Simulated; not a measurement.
# Bi2Te2S, PBE: a self-consistent calculation at fixed positions

Program: an electronic-structure code (development build), plane waves with its own PAW datasets. The cell is strained, with displaced atoms. It was generated, and needn't be a real material.

## Input

Lengths are in Å, energies in eV and positions fractional. Keys for the starting density, mixing and convergence are left out.

```yaml
crystal:
  lattice:
    - [0.823501, -4.140385, -0.024621]
    - [0.914787, -1.977382, -3.819055]
    - [9.546865, 4.349499, -0.104637]
  atoms:
    - { symbol: Bi, position: [0.776247, 0.598987, 0.174323] }
    - { symbol: Bi, position: [0.215099, 0.378904, 0.816472] }
    - { symbol: Te, position: [0.561537, 0.217686, 0.344184] }
    - { symbol: Te, position: [0.412995, 0.758349, 0.636536] }
    - { symbol: S, position: [5.7e-05, 0.019975, 0.999247] }
kpoints:
  mp_grid: { grid: [5, 5, 2], shift: [0.0, 0.0, 0.0] }
magnetization:
  spin_polarized: false
scf:
  occupations: { method: methfessel_paxton, width: 0.1258 }
  lower_state_search: "off"
hamiltonian:
  pseudopotentials: { kind: paw }
  xc: pbe
basis:
  ecutwfc: 420
```

## Result

- Free energy: -39656.3352 eV per cell, -7931.2670 eV per atom (its zero depends on the PAW datasets)
- Energy extrapolated to zero smearing: -39656.3349 eV per cell
- Valence electrons: 68
- k-points at the start of the run: 26
- Spin: not polarised

Electrons near each atom are the smooth valence density's integral over a sphere (radii in Å: Bi 1.40, Te 1.40, S 1.32). The spheres may overlap, only waves up to 11 Å⁻¹ are summed, and the values aren't ionic charges.

| Atom | Electrons |
|---|---|
| Bi 1 | 12.65 |
| Bi 2 | 12.62 |
| Te 3 | 14.07 |
| Te 4 | 14.03 |
| S 5 | 5.17 |

Long-wave Fourier components of the smooth valence density, as its integral over the cell times exp(-iG·r), in electrons:

| h k l | d, Å | Re | Im |
|---|---|---|---|
| 0 0 1 | 10.105 | -0.68 | -0.73 |
| 0 0 2 | 5.053 | -16.6 | -1.63 |
| 0 1 0 | 3.800 | -8.41 | -1.29 |
| 0 1 1 | 3.740 | -10.8 | -2.57 |
| 1 1 0 | 3.676 | -3.86 | -0.72 |
| 1 0 -1 | 3.674 | -7.60 | 0.07 |
| 1 1 -1 | 3.619 | -12.7 | -2.11 |
| 1 0 0 | 3.552 | -12.2 | -1.42 |
| 0 1 -1 | 3.399 | 1.92 | -0.84 |
| 0 0 3 | 3.368 | 4.96 | 2.01 |
| 1 0 -2 | 3.362 | 1.45 | -0.11 |
| 1 1 1 | 3.311 | -1.54 | 0.06 |
| 0 1 2 | 3.273 | 37.9 | 5.39 |
| 1 1 -2 | 3.189 | 35.4 | 0.77 |

This state isn't known to be the ground state.
